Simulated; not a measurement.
# La2Ru4, r2SCAN +U: a self-consistent calculation at fixed positions

Program: an electronic-structure code (development build), plane waves with its own PAW datasets. The cell is a known structure type with other elements put in, at an estimated volume. It was generated, and needn't be a real material.

## Input

Lengths are in Å, energies in eV and positions fractional. Keys for the starting density, mixing and convergence are left out.

```yaml
crystal:
  lattice:
    - [0.0, 3.837044, 3.837044]
    - [3.837044, 0.0, 3.837044]
    - [3.837044, 3.837044, 0.0]
  atoms:
    - { symbol: La, position: [0.0, 0.0, 0.0] }
    - { symbol: La, position: [0.25, 0.25, 0.25] }
    - { symbol: Ru, position: [0.625, 0.625, 0.625] }
    - { symbol: Ru, position: [0.125, 0.625, 0.625] }
    - { symbol: Ru, position: [0.625, 0.625, 0.125] }
    - { symbol: Ru, position: [0.625, 0.125, 0.625] }
kpoints:
  mp_grid: { grid: [4, 4, 4], shift: [0.0, 0.0, 0.0] }
magnetization:
  spin_polarized: false
scf:
  occupations: { method: fermi_dirac }
  lower_state_search: "off"
hamiltonian:
  pseudopotentials: { kind: paw }
  xc: r2scan
  hubbard:
    projectors: all-electron-ortho-atomic
    sites: [{ species: Ru, l: d, u: 2.78, j: 0.43 }]
basis:
  ecutwfc: 500
```

## Result

- Free energy: -36083.8744 eV per cell, -6013.9791 eV per atom (its zero depends on the PAW datasets)
- Energy extrapolated to zero smearing: -36083.7933 eV per cell
- Valence electrons: 86
- k-points at the start of the run: 8
- Spin: not polarised

Electrons near each atom are the smooth valence density's integral over a sphere (radii in Å: La 1.40, Ru 1.40). The spheres may overlap, only waves up to 11 Å⁻¹ are summed, and the values aren't ionic charges.

| Atom | Electrons |
|---|---|
| La 1 | 8.37 |
| La 2 | 8.37 |
| Ru 3 | 15.27 |
| Ru 4 | 15.27 |
| Ru 5 | 15.27 |
| Ru 6 | 15.27 |

Eigenvalues of the Hubbard occupation matrices (for one spin):

- Ru 3 4d: 0.63 0.63 0.80 0.80 0.83
- Ru 4 4d: 0.63 0.63 0.80 0.80 0.83
- Ru 5 4d: 0.63 0.63 0.80 0.80 0.83
- Ru 6 4d: 0.63 0.63 0.80 0.80 0.83

Long-wave Fourier components of the smooth valence density, as its integral over the cell times exp(-iG·r), in electrons:

| h k l | d, Å | Re | Im |
|---|---|---|---|
| 0 0 1 | 4.431 | -11.2 | 11.2 |
| 0 1 0 | 4.431 | -11.2 | 11.2 |
| 1 0 0 | 4.431 | -11.2 | 11.2 |
| 1 1 1 | 4.431 | -11.2 | -11.2 |
| 0 1 -1 | 2.713 | 6.40 | 0.00 |
| 1 0 -1 | 2.713 | 6.40 | 0.00 |
| 1 1 2 | 2.713 | 6.40 | 0.00 |
| 1 -1 0 | 2.713 | 6.40 | 0.00 |
| 1 2 1 | 2.713 | 6.40 | 0.00 |
| 2 1 1 | 2.713 | 6.40 | 0.00 |
| 0 1 2 | 2.314 | 12.5 | 12.5 |
| 0 2 1 | 2.314 | 12.5 | 12.5 |
| 1 0 2 | 2.314 | 12.5 | 12.5 |
| 1 1 -1 | 2.314 | 12.5 | -12.5 |

This state isn't known to be the ground state.
